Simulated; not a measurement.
# F6Ru2, r2SCAN with spin-orbit coupling: a self-consistent calculation at fixed positions

Program: an electronic-structure code (development build), plane waves with its own PAW datasets. The cell is a known structure type with other elements put in, at an estimated volume. It was generated, and needn't be a real material.

## Input

Lengths are in Å, energies in eV and positions fractional. Keys for the starting density, mixing and convergence are left out.

```yaml
crystal:
  lattice:
    - [2.367408, -4.575015, 0.0]
    - [2.367408, -1.674981, -4.257372]
    - [5.604304, 0.0, 0.0]
  atoms:
    - { symbol: F, position: [0.38, 0.75, 0.75] }
    - { symbol: F, position: [0.12, 0.38, 0.75] }
    - { symbol: F, position: [0.75, 0.12, 0.75] }
    - { symbol: F, position: [0.62, 0.25, 0.25] }
    - { symbol: F, position: [0.88, 0.62, 0.25] }
    - { symbol: F, position: [0.25, 0.88, 0.25] }
    - { symbol: Ru, position: [0.0, 0.0, 0.0], spin: 2, spin_axis: [0.45958, -0.88814, 0.0] }
    - { symbol: Ru, position: [0.5, 0.5, 0.5], spin: 2, spin_axis: [0.45958, -0.88814, 0.0] }
kpoints:
  mp_grid: { grid: [4, 4, 4], shift: [0.0, 0.0, 0.5] }
magnetization:
  noncollinear: true
  spin_orbit: true
scf:
  occupations: { method: fermi_dirac }
hamiltonian:
  pseudopotentials: { kind: paw_fr }
  xc: r2scan
basis:
  ecutwfc: 500
```

## Result

- Free energy: -16624.0143 eV per cell, -2078.0018 eV per atom (its zero depends on the PAW datasets)
- Energy extrapolated to zero smearing: -16623.9608 eV per cell
- Valence electrons: 74
- k-points at the start of the run: 32
- Spin: spinor wavefunctions
- Total spin moment of the cell: about (0.9, -1.8, 0.0) μB

Electrons near each atom are the smooth valence density's integral over a sphere (radii in Å: F 0.96, Ru 1.40). The spheres may overlap, only waves up to 11 Å⁻¹ are summed, and the values aren't ionic charges. The spin moments are the program's own, under a smooth weight round each atom that overlaps its neighbours', so an atom can show some of a neighbour's spin and they needn't add up to the total.

| Atom | Electrons | Spin moment (x, y, z), μB |
|---|---|---|
| F 1 | 6.74 | 0.06, -0.11, 0.00 |
| F 2 | 6.74 | 0.05, -0.11, 0.00 |
| F 3 | 6.74 | 0.06, -0.10, 0.00 |
| F 4 | 6.74 | 0.06, -0.11, 0.00 |
| F 5 | 6.74 | 0.05, -0.11, 0.00 |
| F 6 | 6.74 | 0.06, -0.10, 0.00 |
| Ru 7 | 15.15 | 0.33, -0.65, 0.01 |
| Ru 8 | 15.15 | 0.34, -0.64, -0.01 |

Long-wave Fourier components of the smooth valence density, as its integral over the cell times exp(-iG·r), in electrons:

| h k l | d, Å | Re | Im |
|---|---|---|---|
| 1 1 0 | 3.781 | 26.7 | 0.00 |
| 0 1 1 | 3.781 | 26.7 | 0.00 |
| 1 0 1 | 3.781 | 26.7 | 0.00 |
| 0 1 -1 | 2.784 | 13.9 | 0.00 |
| 1 0 -1 | 2.784 | 13.9 | 0.00 |
| 1 1 2 | 2.784 | 13.9 | 0.00 |
| 1 -1 0 | 2.576 | 2.10 | 0.00 |
| 1 2 1 | 2.576 | 2.10 | 0.00 |
| 2 1 1 | 2.576 | 2.10 | 0.00 |
| 0 0 2 | 2.375 | -13.0 | 0.00 |
| 1 2 0 | 2.264 | 22.0 | 0.00 |
| 1 -1 1 | 2.264 | -22.0 | 0.00 |
| 1 -1 -1 | 2.264 | 22.0 | 0.00 |
| 2 1 0 | 2.264 | -22.0 | 0.00 |

This state isn't known to be the ground state.
